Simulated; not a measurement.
# NdP2Ni2, PBE: a self-consistent calculation at fixed positions

Program: an electronic-structure code (development build), plane waves with its own PAW datasets. The cell is strained, with displaced atoms. It was generated, and needn't be a real material.

## Input

Lengths are in Å, energies in eV and positions fractional. Keys for the starting density, mixing and convergence are left out.

```yaml
crystal:
  lattice:
    - [-0.002829, 4.003926, 0.031437]
    - [4.004161, -0.002829, -0.023101]
    - [2.028388, 1.962823, -4.75139]
  atoms:
    - { symbol: Nd, position: [0.068202, 0.040676, 0.987872] }
    - { symbol: P, position: [0.359626, 0.416988, 0.237516] }
    - { symbol: P, position: [0.700186, 0.584144, 0.743222] }
    - { symbol: Ni, position: [0.760092, 0.254467, 0.496806] }
    - { symbol: Ni, position: [0.258319, 0.7744, 0.505581] }
kpoints:
  mp_grid: { grid: [5, 5, 4], shift: [0.5, 0.5, 0.0] }
magnetization:
  spin_polarized: false
scf:
  occupations: { method: fermi_dirac }
  lower_state_search: "off"
hamiltonian:
  pseudopotentials: { kind: paw }
  xc: pbe
basis:
  ecutwfc: 420
```

## Result

- Free energy: -20524.8061 eV per cell, -4104.9612 eV per atom (its zero depends on the PAW datasets)
- Energy extrapolated to zero smearing: -20524.5244 eV per cell
- Valence electrons: 60
- k-points at the start of the run: 51
- Spin: not polarised

Electrons near each atom are the smooth valence density's integral over a sphere (radii in Å: Nd 1.40, P 1.39, Ni 1.38). The spheres may overlap, only waves up to 11 Å⁻¹ are summed, and the values aren't ionic charges.

| Atom | Electrons |
|---|---|
| Nd 1 | 11.64 |
| P 2 | 4.83 |
| P 3 | 5.04 |
| Ni 4 | 17.94 |
| Ni 5 | 17.96 |

Long-wave Fourier components of the smooth valence density, as its integral over the cell times exp(-iG·r), in electrons:

| h k l | d, Å | Re | Im |
|---|---|---|---|
| 0 0 1 | 4.755 | -21.8 | 1.02 |
| 1 0 0 | 3.711 | 5.30 | -3.02 |
| 0 1 1 | 3.706 | 2.83 | -1.39 |
| 0 1 0 | 3.675 | 5.37 | -2.25 |
| 1 0 1 | 3.669 | 3.86 | -2.33 |
| 1 -1 0 | 2.833 | -18.0 | -2.43 |
| 1 1 1 | 2.829 | -18.1 | 0.25 |
| 1 0 -1 | 2.505 | 5.39 | -2.86 |
| 0 1 2 | 2.499 | 9.67 | -0.60 |
| 0 1 -1 | 2.471 | 4.72 | -1.58 |
| 1 0 2 | 2.466 | 4.35 | -1.29 |
| 1 -1 -1 | 2.455 | 27.9 | 0.10 |
| 1 1 0 | 2.435 | 27.6 | -6.55 |
| 1 1 2 | 2.428 | 27.9 | -6.31 |

This state isn't known to be the ground state.
